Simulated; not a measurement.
# Cs2H5B6, PBE: a self-consistent calculation at fixed positions

Program: an electronic-structure code (development build), plane waves with its own PAW datasets. The cell is a crystal's, with a point defect. It was generated, and needn't be a real material.

## Input

Lengths are in Å, energies in eV and positions fractional. Keys for the starting density, mixing and convergence are left out.

```yaml
crystal:
  lattice:
    - [0.036016, 4.642107, 4.748388]
    - [4.766082, -0.049966, 4.83437]
    - [4.843799, 4.805807, -0.127684]
  atoms:
    - { symbol: Cs, position: [0.247725, 0.24541, 0.253097] }
    - { symbol: Cs, position: [0.76227, 0.760755, 0.748185] }
    - { symbol: H, position: [0.787212, 0.201306, 0.252954] }
    - { symbol: H, position: [0.227565, 0.758603, 0.256678] }
    - { symbol: H, position: [0.251959, 0.720258, 0.769204] }
    - { symbol: H, position: [0.766464, 0.246612, 0.733907] }
    - { symbol: H, position: [0.230663, 0.251703, 0.770484] }
    - { symbol: B, position: [0.872486, 0.117896, 0.140506] }
    - { symbol: B, position: [0.141805, 0.877362, 0.11944] }
    - { symbol: B, position: [0.115597, 0.876531, 0.861855] }
    - { symbol: B, position: [0.876368, 0.116078, 0.892794] }
    - { symbol: B, position: [0.124905, 0.145434, 0.872492] }
    - { symbol: B, position: [0.878594, 0.897374, 0.103516] }
kpoints:
  mp_grid: { grid: [4, 3, 3], shift: [0.5, 0.0, 0.0] }
magnetization:
  spin_polarized: false
scf:
  occupations: { method: fermi_dirac }
  lower_state_search: "off"
hamiltonian:
  pseudopotentials: { kind: paw }
  xc: pbe
basis:
  ecutwfc: 420
```

## Result

- Free energy: -12355.1295 eV per cell, -950.3946 eV per atom (its zero depends on the PAW datasets)
- Energy extrapolated to zero smearing: -12355.0726 eV per cell
- Valence electrons: 41
- k-points at the start of the run: 18
- Spin: not polarised

Electrons near each atom are the smooth valence density's integral over a sphere (radii in Å: Cs 1.40, H 0.66, B 1.15). The spheres may overlap, only waves up to 11 Å⁻¹ are summed, and the values aren't ionic charges.

| Atom | Electrons |
|---|---|
| Cs 1 | 6.69 |
| Cs 2 | 6.69 |
| H 3 | 1.01 |
| H 4 | 0.88 |
| H 5 | 0.77 |
| H 6 | 0.72 |
| H 7 | 0.92 |
| B 8 | 4.01 |
| B 9 | 3.63 |
| B 10 | 3.56 |
| B 11 | 3.96 |
| B 12 | 3.61 |
| B 13 | 3.66 |

Long-wave Fourier components of the smooth valence density, as its integral over the cell times exp(-iG·r), in electrons:

| h k l | d, Å | Re | Im |
|---|---|---|---|
| 0 0 1 | 5.680 | 10.5 | 0.95 |
| 0 1 0 | 5.558 | 11.4 | -1.18 |
| 1 1 1 | 5.484 | 8.89 | -1.16 |
| 1 0 0 | 5.427 | 11.3 | -0.97 |
| 1 1 0 | 4.851 | 0.58 | 0.72 |
| 0 1 1 | 4.786 | -1.44 | -0.52 |
| 1 0 1 | 4.745 | -1.16 | 0.34 |
| 0 1 -1 | 3.470 | 10.9 | 0.38 |
| 1 0 -1 | 3.421 | 10.2 | -0.42 |
| 1 1 2 | 3.410 | 8.16 | -0.70 |
| 1 2 1 | 3.394 | 9.74 | -1.20 |
| 1 -1 0 | 3.330 | 8.44 | 0.94 |
| 2 1 1 | 3.319 | 9.34 | -0.57 |
| 1 1 -1 | 2.966 | 2.66 | 1.32 |

This state isn't known to be the ground state.
